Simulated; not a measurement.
# CdAg2O6, r2SCAN: a self-consistent calculation at fixed positions

Program: an electronic-structure code (development build), plane waves with its own PAW datasets. The cell is a known structure type with other elements put in, then strained and with its atoms displaced. It was generated, and needn't be a real material.

## Input

Lengths are in Å, energies in eV and positions fractional. Keys for the starting density, mixing and convergence are left out.

```yaml
crystal:
  lattice:
    - [4.875426, 0.00621, -0.010382]
    - [-2.432335, 4.191747, -0.00294]
    - [-0.010466, -0.009465, 4.941404]
  atoms:
    - { symbol: Cd, position: [0.002051, 0.002962, 0.999905] }
    - { symbol: Ag, position: [0.328456, 0.663032, 0.486974] }
    - { symbol: Ag, position: [0.662101, 0.330303, 0.503812] }
    - { symbol: O, position: [0.623262, 0.001337, 0.291481] }
    - { symbol: O, position: [0.006686, 0.626682, 0.299202] }
    - { symbol: O, position: [0.37612, 0.378977, 0.298966] }
    - { symbol: O, position: [0.000527, 0.3783, 0.711417] }
    - { symbol: O, position: [0.373357, 0.001642, 0.713039] }
    - { symbol: O, position: [0.620936, 0.6175, 0.714539] }
kpoints:
  mp_grid: { grid: [4, 4, 4], shift: [0.5, 0.5, 0.0] }
magnetization:
  spin_polarized: false
scf:
  occupations: { method: gaussian, width: 0.0505 }
  lower_state_search: "off"
hamiltonian:
  pseudopotentials: { kind: paw }
  xc: r2scan
basis:
  ecutwfc: 500
```

## Result

- Free energy: -26868.0710 eV per cell, -2985.3412 eV per atom (its zero depends on the PAW datasets)
- Energy extrapolated to zero smearing: -26868.0710 eV per cell
- Valence electrons: 94
- k-points at the start of the run: 32
- Spin: not polarised

Electrons near each atom are the smooth valence density's integral over a sphere (radii in Å: Cd 1.40, Ag 1.40, O 0.95). The spheres may overlap, only waves up to 11 Å⁻¹ are summed, and the values aren't ionic charges.

| Atom | Electrons |
|---|---|
| Cd 1 | 18.53 |
| Ag 2 | 20.40 |
| Ag 3 | 20.29 |
| O 4 | 5.81 |
| O 5 | 5.85 |
| O 6 | 5.86 |
| O 7 | 5.76 |
| O 8 | 5.76 |
| O 9 | 5.76 |

Long-wave Fourier components of the smooth valence density, as its integral over the cell times exp(-iG·r), in electrons:

| h k l | d, Å | Re | Im |
|---|---|---|---|
| 0 0 1 | 4.941 | -23.0 | -0.62 |
| 1 0 0 | 4.220 | -3.27 | -1.01 |
| 1 -1 0 | 4.211 | -3.31 | -0.15 |
| 0 1 0 | 4.195 | -3.50 | -0.67 |
| 1 0 -1 | 3.218 | 28.8 | 0.08 |
| 1 -1 -1 | 3.208 | 26.2 | -0.24 |
| 0 1 -1 | 3.204 | 26.7 | -0.03 |
| 1 -1 1 | 3.202 | 29.2 | 0.95 |
| 1 0 1 | 3.200 | 26.3 | 0.76 |
| 0 1 1 | 3.192 | 29.3 | 0.23 |
| 0 0 2 | 2.471 | 12.6 | 2.40 |
| 2 -1 0 | 2.438 | 21.3 | 0.79 |
| 1 1 0 | 2.429 | 21.8 | 0.92 |
| 1 -2 0 | 2.423 | 21.3 | -0.01 |

This state isn't known to be the ground state.
